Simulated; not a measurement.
# Se4Pt2Rb4, r2SCAN: a self-consistent calculation at fixed positions

Program: an electronic-structure code (development build), plane waves with its own PAW datasets. The cell is a slab in vacuum. It was generated, and needn't be a real material.

## Input

Lengths are in Å, energies in eV and positions fractional. Keys for the starting density, mixing and convergence are left out.

```yaml
crystal:
  lattice:
    - [6.748171, 0.0, 0.0]
    - [-1.060225, -3.555899, 0.0]
    - [0.0, 0.0, 26.89630017]
  atoms:
    - { symbol: Se, position: [0.978192, 0.20701, 0.43235237] }
    - { symbol: Se, position: [0.306853, 0.83351, 0.66338411] }
    - { symbol: Se, position: [0.2892, 0.370722, 0.34230917] }
    - { symbol: Se, position: [0.582057, 0.988042, 0.56426414] }
    - { symbol: Pt, position: [0.144238, 0.788213, 0.38203206] }
    - { symbol: Pt, position: [0.450958, 0.407077, 0.61589909] }
    - { symbol: Rb, position: [0.76361, 0.114639, 0.3160286] }
    - { symbol: Rb, position: [0.024873, 0.694639, 0.53907997] }
    - { symbol: Rb, position: [0.555195, 0.497738, 0.45945874] }
    - { symbol: Rb, position: [0.827888, 0.113608, 0.6839714] }
kpoints:
  mp_grid: { grid: [3, 5, 1], shift: [0.5, 0.5, 0.0] }
magnetization:
  spin_polarized: false
scf:
  occupations: { method: fermi_dirac }
  lower_state_search: "off"
hamiltonian:
  pseudopotentials: { kind: paw }
  xc: r2scan
efield:
  axis: 3
  dipole_correction: true
basis:
  ecutwfc: 500
```

## Result

- Free energy: -60107.2707 eV per cell, -6010.7271 eV per atom (its zero depends on the PAW datasets)
- Energy extrapolated to zero smearing: -60107.2702 eV per cell
- Valence electrons: 136
- k-points at the start of the run: 8
- Spin: not polarised

Electrons near each atom are the smooth valence density's integral over a sphere (radii in Å: Se 1.40, Pt 1.40, Rb 1.40). The spheres may overlap, only waves up to 11 Å⁻¹ are summed, and the values aren't ionic charges.

| Atom | Electrons |
|---|---|
| Se 1 | 15.16 |
| Se 2 | 15.18 |
| Se 3 | 15.35 |
| Se 4 | 15.21 |
| Pt 5 | 17.23 |
| Pt 6 | 17.16 |
| Rb 7 | 7.46 |
| Rb 8 | 7.47 |
| Rb 9 | 7.47 |
| Rb 10 | 7.46 |

Long-wave Fourier components of the smooth valence density, as the integral over the cell of the density times exp(-iG·r), in electrons:

| h k l | d, Å | Re | Im |
|---|---|---|---|
| 0 0 1 | 26.896 | -97.1 | -0.26 |
| 0 0 2 | 13.448 | 14.7 | 1.13 |
| 0 0 3 | 8.965 | 44.2 | -1.73 |
| 0 0 4 | 6.724 | -46.2 | 0.54 |
| 1 0 0 | 6.467 | -8.06 | -21.5 |
| 1 0 1 | 6.288 | -0.54 | -10.7 |
| 1 0 -1 | 6.288 | 11.0 | 35.7 |
| 1 0 2 | 5.828 | 11.2 | 45.9 |
| 1 0 -2 | 5.828 | -8.29 | -27.9 |
| 0 0 5 | 5.379 | 14.5 | 2.28 |
| 1 0 3 | 5.245 | -17.3 | -64.0 |
| 1 0 -3 | 5.245 | 2.24 | 7.17 |
| 1 0 4 | 4.661 | 13.0 | 50.7 |
| 1 0 -4 | 4.661 | 3.59 | 9.76 |

This state isn't known to be the ground state.
